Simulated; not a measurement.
# VO3La, LDA +U with spin-orbit coupling: a self-consistent calculation at fixed positions

Program: an electronic-structure code (development build), plane waves with its own PAW datasets. The cell is a known structure type with other elements put in, at an estimated volume, with no exact symmetry. It was generated, and needn't be a real material.

## Input

Lengths are in Å, energies in eV and positions fractional. Keys for the starting density, mixing and convergence are left out.

```yaml
crystal:
  lattice:
    - [4.08232752, 0.0, 0.0]
    - [0.0, 4.08232752, 0.0]
    - [0.0, 0.0, 4.08232752]
  atoms:
    - { symbol: V, position: [0.00581402, 0.000768876, 0.985528738] }
    - { symbol: O, position: [0.498592699, 0.008576464, 0.996714433] }
    - { symbol: O, position: [0.002775874, 0.502952666, 0.99514169] }
    - { symbol: O, position: [0.996941317, 0.013497701, 0.496928798] }
    - { symbol: La, position: [0.498973485, 0.490399484, 0.495569332] }
kpoints:
  mp_grid: { grid: [5, 5, 5], shift: [0.0, 0.0, 0.0] }
magnetization:
  noncollinear: true
  spin_orbit: true
scf:
  occupations: { method: fermi_dirac }
hamiltonian:
  pseudopotentials: { kind: paw_fr }
  xc: lda
  hubbard:
    projectors: all-electron-ortho-atomic
    sites: [{ species: V, l: d, u: 5.25, j: 0.46 }]
basis:
  ecutwfc: 420
```

## Result

- Free energy: -10609.7061 eV per cell, -2121.9412 eV per atom (its zero depends on the PAW datasets)
- Energy extrapolated to zero smearing: -10609.7057 eV per cell
- Valence electrons: 42
- k-points at the start of the run: 63
- Spin: spinor wavefunctions, with every site's spin moment under 0.01 μB

Electrons near each atom are the smooth valence density's integral over a sphere (radii in Å: V 1.40, O 0.95, La 1.40). The spheres may overlap, only waves up to 11 Å⁻¹ are summed, and the values aren't ionic charges.

| Atom | Electrons |
|---|---|
| V 1 | 12.62 |
| O 2 | 5.63 |
| O 3 | 5.63 |
| O 4 | 5.64 |
| La 5 | 7.98 |

Eigenvalues of the Hubbard occupation matrices (spin and orbital together):

- V 1 3d: 0.10 0.10 0.10 0.10 0.22 0.22 0.23 0.23 0.98 0.98

Long-wave Fourier components of the smooth valence density, as its integral over the cell times exp(-iG·r), in electrons:

| h k l | d, Å | Re | Im |
|---|---|---|---|
| 0 0 1 | 4.082 | 9.02 | 0.89 |
| 0 1 0 | 4.082 | 9.05 | -1.05 |
| 1 0 0 | 4.082 | 9.05 | -0.44 |
| 0 1 1 | 2.887 | 7.27 | 1.12 |
| 0 1 -1 | 2.887 | 7.28 | -0.29 |
| 1 0 1 | 2.887 | 7.29 | 0.32 |
| 1 0 -1 | 2.887 | 7.23 | -1.26 |
| 1 1 0 | 2.887 | 7.29 | -0.01 |
| 1 -1 0 | 2.887 | 7.28 | -0.29 |
| 1 1 1 | 2.357 | -6.69 | 0.39 |
| 1 1 -1 | 2.357 | -6.72 | -0.20 |
| 1 -1 1 | 2.357 | -6.66 | -0.41 |
| 1 -1 -1 | 2.357 | -6.72 | -1.00 |
| 0 0 2 | 2.041 | 16.5 | 1.57 |

A later search on this cell and these settings reached a state 194 meV per atom lower, so the state above isn't the ground state.
